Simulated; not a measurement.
# P2Ag2K4, a composed functional: a self-consistent calculation at fixed positions

Program: an electronic-structure code (development build), plane waves with its own PAW datasets. The cell matches entry 8103396 of the Crystallography Open Database, at 1.046 times its volume per atom.

## Input

Lengths are in Å, energies in eV and positions fractional. Keys for the starting density, mixing and convergence are left out.

```yaml
crystal:
  lattice:
    - [4.98098, 3.905397, 0.0]
    - [4.98098, -3.905397, 0.0]
    - [0.0, 0.0, -6.054533]
  atoms:
    - { symbol: P, position: [0.24794, 0.75206, 0.75] }
    - { symbol: P, position: [0.75206, 0.24794, 0.25] }
    - { symbol: Ag, position: [0.5, 0.5, 0.0] }
    - { symbol: Ag, position: [0.5, 0.5, 0.5] }
    - { symbol: K, position: [0.69043, 0.96835, 0.75] }
    - { symbol: K, position: [0.30957, 0.03165, 0.25] }
    - { symbol: K, position: [0.96835, 0.69043, 0.25] }
    - { symbol: K, position: [0.03165, 0.30957, 0.75] }
kpoints:
  mp_grid: { grid: [3, 3, 3], shift: [0.0, 0.0, 0.0] }
magnetization:
  spin_polarized: false
scf:
  occupations: { method: tetrahedron }
  lower_state_search: "off"
hamiltonian:
  pseudopotentials: { kind: paw }
  xc: { exchange: { pbe: 0.18, b88: 0.82 }, correlation: vwn5 }
basis:
  ecutwfc: 420
```

## Result

- Free energy: -23118.6809 eV per cell, -2889.8351 eV per atom (its zero depends on the PAW datasets)
- Valence electrons: 84
- k-points at the start of the run: 8
- Spin: not polarised

Electrons near each atom are the smooth valence density's integral over a sphere (radii in Å: P 1.39, Ag 1.40, K 1.40). The spheres may overlap, only waves up to 11 Å⁻¹ are summed, and the values aren't ionic charges.

| Atom | Electrons |
|---|---|
| P 1 | 4.46 |
| P 2 | 4.46 |
| Ag 3 | 18.14 |
| Ag 4 | 18.14 |
| K 5 | 7.85 |
| K 6 | 7.85 |
| K 7 | 7.85 |
| K 8 | 7.85 |

Long-wave Fourier components of the smooth valence density, as its integral over the cell times exp(-iG·r), in electrons:

| h k l | d, Å | Re | Im |
|---|---|---|---|
| 0 1 0 | 6.147 | -24.9 | 0.00 |
| 1 0 0 | 6.147 | -24.9 | 0.00 |
| 1 1 0 | 4.981 | 24.9 | 0.00 |
| 0 1 1 | 4.313 | 2.88 | 0.00 |
| 0 1 -1 | 4.313 | -2.88 | 0.00 |
| 1 0 1 | 4.313 | -2.88 | 0.00 |
| 1 0 -1 | 4.313 | 2.88 | 0.00 |
| 1 -1 0 | 3.905 | 19.2 | 0.00 |
| 1 -1 1 | 3.282 | -21.2 | 0.00 |
| 1 -1 -1 | 3.282 | 21.2 | 0.00 |
| 0 2 0 | 3.073 | 23.9 | 0.00 |
| 2 0 0 | 3.073 | 23.9 | 0.00 |
| 1 2 0 | 3.056 | -38.7 | 0.00 |
| 2 1 0 | 3.056 | -38.7 | 0.00 |

This state isn't known to be the ground state.
